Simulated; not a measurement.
# Cr2O4H2, r2SCAN: a self-consistent calculation at fixed positions

Program: an electronic-structure code (development build), plane waves with its own PAW datasets. The cell is a slab in vacuum. It was generated, and needn't be a real material.

## Input

Lengths are in Å, energies in eV and positions fractional. Keys for the starting density, mixing and convergence are left out.

```yaml
crystal:
  lattice:
    - [4.798401, 0.0, 0.0]
    - [-0.139836, -2.888574, 0.0]
    - [0.0, 0.0, 13.713422]
  atoms:
    - { symbol: Cr, position: [0.994216, 0.968884, 0.155017], spin: 3.0 }
    - { symbol: Cr, position: [0.471438, 0.440899, 0.310782], spin: -3.0 }
    - { symbol: O, position: [0.358081, 0.969115, 0.226618] }
    - { symbol: O, position: [0.863284, 0.460373, 0.235952] }
    - { symbol: O, position: [0.676834, 0.984437, 0.08045] }
    - { symbol: O, position: [0.158848, 0.494756, 0.073711] }
    - { symbol: H, position: [0.521416, 0.971214, 0.140064] }
    - { symbol: H, position: [0.019677, 0.501519, 0.007135] }
kpoints:
  mp_grid: { grid: [4, 6, 1], shift: [0.0, 0.0, 0.0] }
magnetization:
  spin_polarized: true
scf:
  occupations: { method: fermi_dirac }
hamiltonian:
  pseudopotentials: { kind: paw }
  xc: r2scan
basis:
  ecutwfc: 500
```

## Result

- Free energy: -9070.5612 eV per cell, -1133.8201 eV per atom (its zero depends on the PAW datasets)
- Energy extrapolated to zero smearing: -9070.5255 eV per cell
- Valence electrons: 54
- k-points at the start of the run: 14
- Spin: collinear
- Total spin moment of the cell: about -6.0 μB

Electrons near each atom are the smooth valence density's integral over a sphere (radii in Å: Cr 1.40, O 0.95, H 0.66). The spheres may overlap, only waves up to 11 Å⁻¹ are summed, and the values aren't ionic charges. The spin moments are the program's own, from other spheres that don't overlap.

| Atom | Electrons | Spin moment, μB |
|---|---|---|
| Cr 1 | 14.41 | -1.92 |
| Cr 2 | 13.37 | -2.72 |
| O 3 | 5.81 | 0.03 |
| O 4 | 5.70 | 0.11 |
| O 5 | 5.70 | 0.16 |
| O 6 | 5.75 | 0.01 |
| H 7 | 0.83 | -0.01 |
| H 8 | 0.71 | -0.01 |

Long-wave Fourier components of the smooth valence density, as its integral over the cell times exp(-iG·r), in electrons:

| h k l | d, Å | Re | Im |
|---|---|---|---|
| 0 0 1 | 13.713 | 16.1 | -42.0 |
| 0 0 2 | 6.857 | -17.7 | -16.1 |
| 1 0 0 | 4.793 | 0.66 | -1.34 |
| 0 0 3 | 4.571 | -2.95 | 1.22 |
| 1 0 1 | 4.524 | 9.75 | 2.04 |
| 1 0 -1 | 4.524 | 12.1 | -0.33 |
| 1 0 2 | 3.928 | 6.27 | -15.6 |
| 1 0 -2 | 3.928 | 2.83 | 17.5 |
| 0 0 4 | 3.428 | -1.51 | -7.88 |
| 1 0 3 | 3.308 | -15.5 | -8.06 |
| 1 0 -3 | 3.308 | -17.6 | 4.13 |
| 0 1 0 | 2.889 | 0.47 | -1.41 |
| 0 1 1 | 2.826 | 6.33 | 2.50 |
| 0 1 -1 | 2.826 | 9.56 | 2.50 |

This state isn't known to be the ground state.
